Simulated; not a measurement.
# Ni4Dy4H4Hg4, r2SCAN: a self-consistent calculation at fixed positions

Program: an electronic-structure code (development build), plane waves with its own PAW datasets. The cell is a known structure type with other elements put in, at an estimated volume. It was generated, and needn't be a real material.

## Input

Lengths are in Å, energies in eV and positions fractional. Keys for the starting density, mixing and convergence are left out.

```yaml
crystal:
  lattice:
    - [5.532031, 0.0, 0.0]
    - [0.0, 6.598756, 0.0]
    - [0.0, 0.0, 7.643187]
  atoms:
    - { symbol: Ni, position: [0.5348, 0.0965, 0.1222] }
    - { symbol: Ni, position: [0.9652, 0.9035, 0.6222] }
    - { symbol: Ni, position: [0.0348, 0.4035, 0.8778] }
    - { symbol: Ni, position: [0.4652, 0.5965, 0.3778] }
    - { symbol: Dy, position: [0.4099, 0.1076, 0.6233] }
    - { symbol: Dy, position: [0.0901, 0.8924, 0.1233] }
    - { symbol: Dy, position: [0.9099, 0.3924, 0.3767] }
    - { symbol: Dy, position: [0.5901, 0.6076, 0.8767] }
    - { symbol: H, position: [0.3565, 0.0076, 0.1305] }
    - { symbol: H, position: [0.1435, 0.9924, 0.6305] }
    - { symbol: H, position: [0.8565, 0.4924, 0.8695] }
    - { symbol: H, position: [0.6435, 0.5076, 0.3695] }
    - { symbol: Hg, position: [0.2459, 0.5066, 0.6159] }
    - { symbol: Hg, position: [0.2541, 0.4934, 0.1159] }
    - { symbol: Hg, position: [0.7459, 0.9934, 0.3841] }
    - { symbol: Hg, position: [0.7541, 0.0066, 0.8841] }
kpoints:
  mp_grid: { grid: [3, 3, 3], shift: [0.5, 0.5, 0.5] }
magnetization:
  spin_polarized: false
scf:
  occupations: { method: fermi_dirac }
  lower_state_search: standard
hamiltonian:
  pseudopotentials: { kind: paw }
  xc: r2scan
basis:
  ecutwfc: 500
```

## Result

- Free energy: -121197.0051 eV per cell, -7574.8128 eV per atom (its zero depends on the PAW datasets)
- Energy extrapolated to zero smearing: -121196.2969 eV per cell
- Valence electrons: 236
- k-points at the start of the run: 8
- Spin: not polarised

Electrons near each atom are the smooth valence density's integral over a sphere (radii in Å: Ni 1.38, Dy 1.40, H 0.66, Hg 1.40). The spheres may overlap, only waves up to 11 Å⁻¹ are summed, and the values aren't ionic charges.

| Atom | Electrons |
|---|---|
| Ni 1 | 18.31 |
| Ni 2 | 18.31 |
| Ni 3 | 18.31 |
| Ni 4 | 18.31 |
| Dy 5 | 18.08 |
| Dy 6 | 18.08 |
| Dy 7 | 18.08 |
| Dy 8 | 18.08 |
| H 9 | 1.24 |
| H 10 | 1.24 |
| H 11 | 1.24 |
| H 12 | 1.24 |
| Hg 13 | 19.01 |
| Hg 14 | 19.01 |
| Hg 15 | 19.01 |
| Hg 16 | 19.01 |

Long-wave Fourier components of the smooth valence density, as its integral over the cell times exp(-iG·r), in electrons:

| h k l | d, Å | Re | Im |
|---|---|---|---|
| 0 1 1 | 4.995 | 0.00 | 0.60 |
| 0 1 -1 | 4.995 | 0.00 | 0.60 |
| 1 0 1 | 4.481 | 0.00 | 8.47 |
| 1 0 -1 | 4.481 | 0.00 | -8.47 |
| 1 1 0 | 4.239 | 0.00 | 44.9 |
| 1 -1 0 | 4.239 | 0.00 | 44.9 |
| 0 0 2 | 3.822 | 9.92 | 0.00 |
| 1 1 1 | 3.707 | -7.72 | -17.0 |
| 1 1 -1 | 3.707 | -7.72 | 17.0 |
| 1 -1 1 | 3.707 | -7.72 | 17.0 |
| 1 -1 -1 | 3.707 | -7.72 | -17.0 |
| 0 1 2 | 3.307 | 0.00 | -38.7 |
| 0 1 -2 | 3.307 | 0.00 | 38.7 |
| 0 2 0 | 3.299 | 88.6 | 0.00 |

This state isn't known to be the ground state.
